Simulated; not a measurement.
# Ho2BaNiO5, r2SCAN: a self-consistent calculation at fixed positions

Program: an electronic-structure code (development build), plane waves with its own PAW datasets. The cell is strained, with displaced atoms. It was generated, and needn't be a real material.

## Input

Lengths are in Å, energies in eV and positions fractional. Keys for the starting density, mixing and convergence are left out.

```yaml
crystal:
  lattice:
    - [0.027187, 5.707957, -0.037866]
    - [3.707695, 0.017808, -0.01294]
    - [1.886865, 2.900113, -5.633976]
  atoms:
    - { symbol: Ho, position: [0.191807, 0.694994, 0.617599] }
    - { symbol: Ho, position: [0.783709, 0.25854, 0.425555] }
    - { symbol: Ba, position: [0.485181, 0.48185, 0.028096] }
    - { symbol: Ni, position: [0.002156, 0.984459, 0.003986] }
    - { symbol: O, position: [0.380589, 0.172766, 0.686747] }
    - { symbol: O, position: [0.922699, 0.148607, 0.686851] }
    - { symbol: O, position: [0.613994, 0.831514, 0.278714] }
    - { symbol: O, position: [0.098005, 0.844278, 0.321885] }
    - { symbol: O, position: [0.997157, 0.486036, 0.994234] }
kpoints:
  mp_grid: { grid: [4, 5, 3], shift: [0.0, 0.0, 0.5] }
magnetization:
  spin_polarized: false
scf:
  occupations: { method: fermi_dirac }
  lower_state_search: standard
hamiltonian:
  pseudopotentials: { kind: paw }
  xc: r2scan
basis:
  ecutwfc: 500
```

## Result

- Free energy: -37319.8213 eV per cell, -4146.6468 eV per atom (its zero depends on the PAW datasets)
- Energy extrapolated to zero smearing: -37319.4746 eV per cell
- Valence electrons: 100
- k-points at the start of the run: 31
- Spin: not polarised

Electrons near each atom are the smooth valence density's integral over a sphere (radii in Å: Ho 1.40, Ba 1.40, Ni 1.38, O 0.95). The spheres may overlap, only waves up to 11 Å⁻¹ are summed, and the values aren't ionic charges.

| Atom | Electrons |
|---|---|
| Ho 1 | 19.24 |
| Ho 2 | 19.12 |
| Ba 3 | 7.37 |
| Ni 4 | 18.16 |
| O 5 | 5.75 |
| O 6 | 5.73 |
| O 7 | 5.68 |
| O 8 | 5.69 |
| O 9 | 5.85 |

Long-wave Fourier components of the smooth valence density, as its integral over the cell times exp(-iG·r), in electrons:

| h k l | d, Å | Re | Im |
|---|---|---|---|
| 0 0 1 | 5.608 | -8.32 | 2.30 |
| 1 0 1 | 5.114 | 26.1 | 1.67 |
| 1 0 0 | 5.060 | 26.2 | -0.73 |
| 0 1 1 | 3.527 | 5.46 | 1.25 |
| 0 1 0 | 3.513 | 9.75 | -0.34 |
| 1 0 2 | 3.147 | -6.24 | 5.53 |
| 1 1 1 | 3.123 | -15.5 | -2.17 |
| 1 0 -1 | 3.109 | -9.08 | -5.12 |
| 1 -1 0 | 3.096 | -12.2 | 0.63 |
| 2 0 1 | 2.854 | 29.4 | 0.26 |
| 0 0 2 | 2.804 | 16.2 | -5.06 |
| 1 1 2 | 2.744 | 31.1 | 0.91 |
| 1 1 0 | 2.713 | 32.9 | 5.76 |
| 1 -1 1 | 2.712 | 32.1 | -4.67 |

This state isn't known to be the ground state.
